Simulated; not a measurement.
# Pt2Mo2O8, a composed functional: a self-consistent calculation at fixed positions

Program: an electronic-structure code (development build), plane waves with its own PAW datasets. The cell is a known structure type with other elements put in, at an estimated volume. It was generated, and needn't be a real material.

## Input

Lengths are in Å, energies in eV and positions fractional. Keys for the starting density, mixing and convergence are left out.

```yaml
crystal:
  lattice:
    - [0.0, 4.91512525, 0.0]
    - [4.91512525, 0.0, 0.0]
    - [2.45756262, 2.45756262, -5.37680012]
  atoms:
    - { symbol: Pt, position: [0.875, 0.625, 0.75] }
    - { symbol: Pt, position: [0.125, 0.375, 0.25] }
    - { symbol: Mo, position: [0.375, 0.125, 0.75] }
    - { symbol: Mo, position: [0.625, 0.875, 0.25] }
    - { symbol: O, position: [0.2158, 0.3579, 0.5822] }
    - { symbol: O, position: [0.8579, 0.202, 0.0822] }
    - { symbol: O, position: [0.702, 0.0599, 0.5822] }
    - { symbol: O, position: [0.5599, 0.7158, 0.0822] }
    - { symbol: O, position: [0.7842, 0.6421, 0.4178] }
    - { symbol: O, position: [0.1421, 0.798, 0.9178] }
    - { symbol: O, position: [0.298, 0.9401, 0.4178] }
    - { symbol: O, position: [0.4401, 0.2842, 0.9178] }
kpoints:
  mp_grid: { grid: [4, 4, 4], shift: [0.0, 0.0, 0.5] }
magnetization:
  spin_polarized: false
scf:
  occupations: { method: gaussian, width: 0.0373 }
  lower_state_search: "off"
hamiltonian:
  pseudopotentials: { kind: paw }
  xc:
    exchange: { pbe: { weight: 1.0, kappa: 0.765, mu: 0.1667 } }
    correlation: { pbe: { weight: 1.0, beta: 0.0625 } }
basis:
  ecutwfc: 420
```

## Result

- Free energy: -39218.5020 eV per cell, -3268.2085 eV per atom (its zero depends on the PAW datasets)
- Energy extrapolated to zero smearing: -39218.4973 eV per cell
- Valence electrons: 112
- k-points at the start of the run: 12
- Spin: not polarised

Electrons near each atom are the smooth valence density's integral over a sphere (radii in Å: Pt 1.40, Mo 1.40, O 0.95). The spheres may overlap, only waves up to 11 Å⁻¹ are summed, and the values aren't ionic charges.

| Atom | Electrons |
|---|---|
| Pt 1 | 16.67 |
| Pt 2 | 16.67 |
| Mo 3 | 15.93 |
| Mo 4 | 15.93 |
| O 5 | 5.87 |
| O 6 | 5.87 |
| O 7 | 5.87 |
| O 8 | 5.87 |
| O 9 | 5.87 |
| O 10 | 5.87 |
| O 11 | 5.87 |
| O 12 | 5.87 |

Long-wave Fourier components of the smooth valence density, as its integral over the cell times exp(-iG·r), in electrons:

| h k l | d, Å | Re | Im |
|---|---|---|---|
| 0 1 0 | 4.470 | -1.33 | 0.00 |
| 0 1 1 | 4.470 | -1.33 | 0.00 |
| 1 0 0 | 4.470 | 1.33 | 0.00 |
| 1 0 1 | 4.470 | -1.33 | 0.00 |
| 1 1 0 | 2.919 | -36.2 | 0.00 |
| 1 1 2 | 2.919 | 36.2 | 0.00 |
| 1 -1 1 | 2.919 | 36.2 | 0.00 |
| 1 -1 -1 | 2.919 | -36.2 | 0.00 |
| 0 1 2 | 2.896 | -2.27 | 0.00 |
| 0 1 -1 | 2.896 | -2.27 | 0.00 |
| 1 0 2 | 2.896 | 2.27 | 0.00 |
| 1 0 -1 | 2.896 | -2.27 | 0.00 |
| 0 0 2 | 2.688 | -16.2 | 0.00 |
| 0 2 1 | 2.458 | 10.0 | 0.00 |

This state isn't known to be the ground state.
